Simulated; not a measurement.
# S8Pt2P2Na2, RPBE: a self-consistent calculation at fixed positions

Program: an electronic-structure code (development build), plane waves with its own PAW datasets. The cell is a known structure type with other elements put in, at an estimated volume. It was generated, and needn't be a real material.

## Input

Lengths are in Å, energies in eV and positions fractional. Keys for the starting density, mixing and convergence are left out.

```yaml
crystal:
  lattice:
    - [0.0, 7.380609, 0.0]
    - [7.380609, 0.0, 0.0]
    - [3.690305, 3.690305, -6.176667]
  atoms:
    - { symbol: S, position: [0.29176, 0.491, 0.71724] }
    - { symbol: S, position: [0.491, 0.991, 0.71724] }
    - { symbol: S, position: [0.991, 0.79176, 0.71724] }
    - { symbol: S, position: [0.79176, 0.29176, 0.71724] }
    - { symbol: S, position: [0.20824, 0.70824, 0.28276] }
    - { symbol: S, position: [0.009, 0.20824, 0.28276] }
    - { symbol: S, position: [0.509, 0.009, 0.28276] }
    - { symbol: S, position: [0.70824, 0.509, 0.28276] }
    - { symbol: Pt, position: [0.0, 0.5, 0.0] }
    - { symbol: Pt, position: [0.5, 0.0, 0.0] }
    - { symbol: P, position: [0.25, 0.75, 0.5] }
    - { symbol: P, position: [0.75, 0.25, 0.5] }
    - { symbol: Na, position: [0.25, 0.25, 0.5] }
    - { symbol: Na, position: [0.75, 0.75, 0.5] }
kpoints:
  mp_grid: { grid: [3, 3, 3], shift: [0.0, 0.0, 0.0] }
magnetization:
  spin_polarized: false
scf:
  occupations: { method: fermi_dirac }
  lower_state_search: "off"
hamiltonian:
  pseudopotentials: { kind: paw }
  xc: rpbe
total_charge: -1
basis:
  ecutwfc: 420
```

## Result

- Free energy: -36815.2046 eV per cell, -2629.6575 eV per atom (its zero depends on the PAW datasets)
- Energy extrapolated to zero smearing: -36815.1360 eV per cell
- Valence electrons: 113
- k-points at the start of the run: 6
- Spin: not polarised

Electrons near each atom are the smooth valence density's integral over a sphere (radii in Å: S 1.32, Pt 1.40, P 1.39, Na 1.40). The spheres may overlap, only waves up to 11 Å⁻¹ are summed, and the values aren't ionic charges.

| Atom | Electrons |
|---|---|
| S 1 | 5.56 |
| S 2 | 5.56 |
| S 3 | 5.56 |
| S 4 | 5.56 |
| S 5 | 5.56 |
| S 6 | 5.56 |
| S 7 | 5.56 |
| S 8 | 5.56 |
| Pt 9 | 17.23 |
| Pt 10 | 17.23 |
| P 11 | 5.56 |
| P 12 | 5.56 |
| Na 13 | 8.18 |
| Na 14 | 8.18 |

Long-wave Fourier components of the smooth valence density, as its integral over the cell times exp(-iG·r), in electrons:

| h k l | d, Å | Re | Im |
|---|---|---|---|
| 0 0 1 | 6.177 | -0.26 | 0.00 |
| 1 1 1 | 5.219 | -33.9 | 0.00 |
| 1 -1 0 | 5.219 | -33.9 | 0.00 |
| 1 1 2 | 3.986 | -34.0 | 0.00 |
| 1 -1 1 | 3.986 | -34.0 | 0.00 |
| 1 -1 -1 | 3.986 | -34.0 | 0.00 |
| 1 1 0 | 3.986 | -34.0 | 0.00 |
| 0 2 1 | 3.690 | 35.8 | 0.00 |
| 2 0 1 | 3.690 | 35.8 | 0.00 |
| 1 2 2 | 3.189 | 11.0 | 0.00 |
| 2 1 2 | 3.189 | -11.0 | 0.00 |
| 1 -2 0 | 3.189 | -11.0 | 0.00 |
| 2 -1 0 | 3.189 | 11.0 | 0.00 |
| 1 2 1 | 3.189 | 11.0 | 0.00 |

This state isn't known to be the ground state.
